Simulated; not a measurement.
# Pr2Ge3Zn6, r2SCAN: a self-consistent calculation at fixed positions

Program: an electronic-structure code (development build), plane waves with its own PAW datasets. The cell is strained, with displaced atoms. It was generated, and needn't be a real material.

## Input

Lengths are in Å, energies in eV and positions fractional. Keys for the starting density, mixing and convergence are left out.

```yaml
crystal:
  lattice:
    - [7.551029, -0.023703, 0.00547]
    - [-3.796042, 6.950028, -0.13509]
    - [0.002929, -0.081831, 4.019702]
  atoms:
    - { symbol: Pr, position: [0.334633, 0.657272, 0.996261] }
    - { symbol: Pr, position: [0.6559, 0.333929, 0.012476] }
    - { symbol: Ge, position: [0.3915, 0.010088, 0.493862] }
    - { symbol: Ge, position: [0.612898, 0.607648, 0.505234] }
    - { symbol: Ge, position: [0.999499, 0.385973, 0.491408] }
    - { symbol: Zn, position: [0.700022, 0.007229, 0.509538] }
    - { symbol: Zn, position: [0.295283, 0.276021, 0.488032] }
    - { symbol: Zn, position: [0.992201, 0.702094, 0.479035] }
    - { symbol: Zn, position: [0.189703, 0.999695, 0.019368] }
    - { symbol: Zn, position: [0.827886, 0.823789, 0.988394] }
    - { symbol: Zn, position: [0.996612, 0.166871, 0.944174] }
kpoints:
  mp_grid: { grid: [3, 3, 5], shift: [0.0, 0.5, 0.5] }
magnetization:
  spin_polarized: false
scf:
  occupations: { method: fermi_dirac }
  lower_state_search: standard
hamiltonian:
  pseudopotentials: { kind: paw }
  xc: r2scan
basis:
  ecutwfc: 500
```

## Result

- Free energy: -46761.9173 eV per cell, -4251.0834 eV per atom (its zero depends on the PAW datasets)
- Energy extrapolated to zero smearing: -46761.5662 eV per cell
- Valence electrons: 140
- k-points at the start of the run: 23
- Spin: not polarised

Electrons near each atom are the smooth valence density's integral over a sphere (radii in Å: Pr 1.40, Ge 1.40, Zn 1.40). The spheres may overlap, only waves up to 11 Å⁻¹ are summed, and the values aren't ionic charges.

| Atom | Electrons |
|---|---|
| Pr 1 | 10.36 |
| Pr 2 | 10.43 |
| Ge 3 | 13.21 |
| Ge 4 | 13.11 |
| Ge 5 | 13.04 |
| Zn 6 | 11.24 |
| Zn 7 | 11.31 |
| Zn 8 | 11.21 |
| Zn 9 | 11.54 |
| Zn 10 | 11.40 |
| Zn 11 | 11.43 |

Long-wave Fourier components of the smooth valence density, as the integral over the cell of the density times exp(-iG·r), in electrons:

| h k l | d, Å | Re | Im |
|---|---|---|---|
| 0 1 0 | 6.934 | 9.24 | -2.07 |
| 1 -1 0 | 6.649 | 9.04 | -3.30 |
| 1 0 0 | 6.615 | 6.58 | 0.16 |
| 0 0 1 | 4.017 | -18.5 | 0.33 |
| 1 -2 0 | 3.953 | -9.48 | -12.2 |
| 1 1 0 | 3.932 | -11.6 | -10.7 |
| 2 -1 0 | 3.776 | -11.0 | 12.1 |
| 0 1 -1 | 3.537 | 9.70 | 0.57 |
| 1 -1 1 | 3.469 | 6.31 | 3.22 |
| 0 2 0 | 3.467 | 0.25 | -5.12 |
| 1 0 -1 | 3.461 | 13.8 | -2.62 |
| 0 1 1 | 3.418 | 12.5 | 3.96 |
| 1 -1 -1 | 3.408 | 18.3 | -1.63 |
| 1 0 1 | 3.407 | 8.42 | 0.50 |

This state isn't known to be the ground state. Spin polarisation was switched off, and a magnetic state may lie much lower.
